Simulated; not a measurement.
# OsRu3Nd2, a composed functional: a self-consistent calculation at fixed positions

Program: an electronic-structure code (development build), plane waves with its own PAW datasets. The cell is a crystal's, with a point defect. It was generated, and needn't be a real material.

## Input

Lengths are in Å, energies in eV and positions fractional. Keys for the starting density, mixing and convergence are left out.

```yaml
crystal:
  lattice:
    - [-0.010423, 3.97929, 3.936548]
    - [3.898267, -0.011279, 3.937403]
    - [3.879924, 3.961803, 0.007065]
  atoms:
    - { symbol: Os, position: [0.66725, 0.656858, 0.54582] }
    - { symbol: Ru, position: [0.062151, 0.628412, 0.737581] }
    - { symbol: Ru, position: [0.633542, 0.661412, 0.100355] }
    - { symbol: Ru, position: [0.608174, 0.141368, 0.529028] }
    - { symbol: Nd, position: [0.946323, 0.044786, 0.997749] }
    - { symbol: Nd, position: [0.257775, 0.232273, 0.256389] }
kpoints:
  mp_grid: { grid: [4, 4, 4], shift: [0.5, 0.5, 0.0] }
magnetization:
  spin_polarized: false
scf:
  occupations: { method: fermi_dirac, width: 0.1093 }
  lower_state_search: standard
hamiltonian:
  pseudopotentials: { kind: paw }
  xc: { exchange: r2scan, correlation: pbesol }
basis:
  ecutwfc: 500
```

## Result

- Free energy: -43810.5114 eV per cell, -7301.7519 eV per atom (its zero depends on the PAW datasets)
- Energy extrapolated to zero smearing: -43810.1233 eV per cell
- Valence electrons: 92
- k-points at the start of the run: 32
- Spin: not polarised

Electrons near each atom are the smooth valence density's integral over a sphere (radii in Å: Os 1.40, Ru 1.40, Nd 1.40). The spheres may overlap, only waves up to 11 Å⁻¹ are summed, and the values aren't ionic charges.

| Atom | Electrons |
|---|---|
| Os 1 | 14.84 |
| Ru 2 | 15.31 |
| Ru 3 | 15.40 |
| Ru 4 | 15.21 |
| Nd 5 | 11.71 |
| Nd 6 | 11.66 |

Long-wave Fourier components of the smooth valence density, as its integral over the cell times exp(-iG·r), in electrons:

| h k l | d, Å | Re | Im |
|---|---|---|---|
| 0 1 0 | 4.555 | -3.91 | 8.09 |
| 1 0 0 | 4.553 | -4.12 | 17.0 |
| 1 1 1 | 4.537 | -5.79 | -6.40 |
| 0 0 1 | 4.526 | -5.86 | 1.41 |
| 1 0 1 | 3.976 | 12.4 | 6.74 |
| 1 1 0 | 3.933 | -12.8 | 1.29 |
| 0 1 1 | 3.894 | -9.58 | -0.50 |
| 2 1 1 | 2.799 | 9.78 | 7.85 |
| 0 1 -1 | 2.794 | 9.64 | 8.78 |
| 1 -1 0 | 2.792 | 10.7 | -2.03 |
| 1 1 2 | 2.772 | 3.10 | -3.50 |
| 1 2 1 | 2.770 | 12.0 | -9.63 |
| 1 0 -1 | 2.765 | 12.3 | -14.4 |
| 2 0 1 | 2.396 | 8.71 | 20.0 |

This state isn't known to be the ground state.
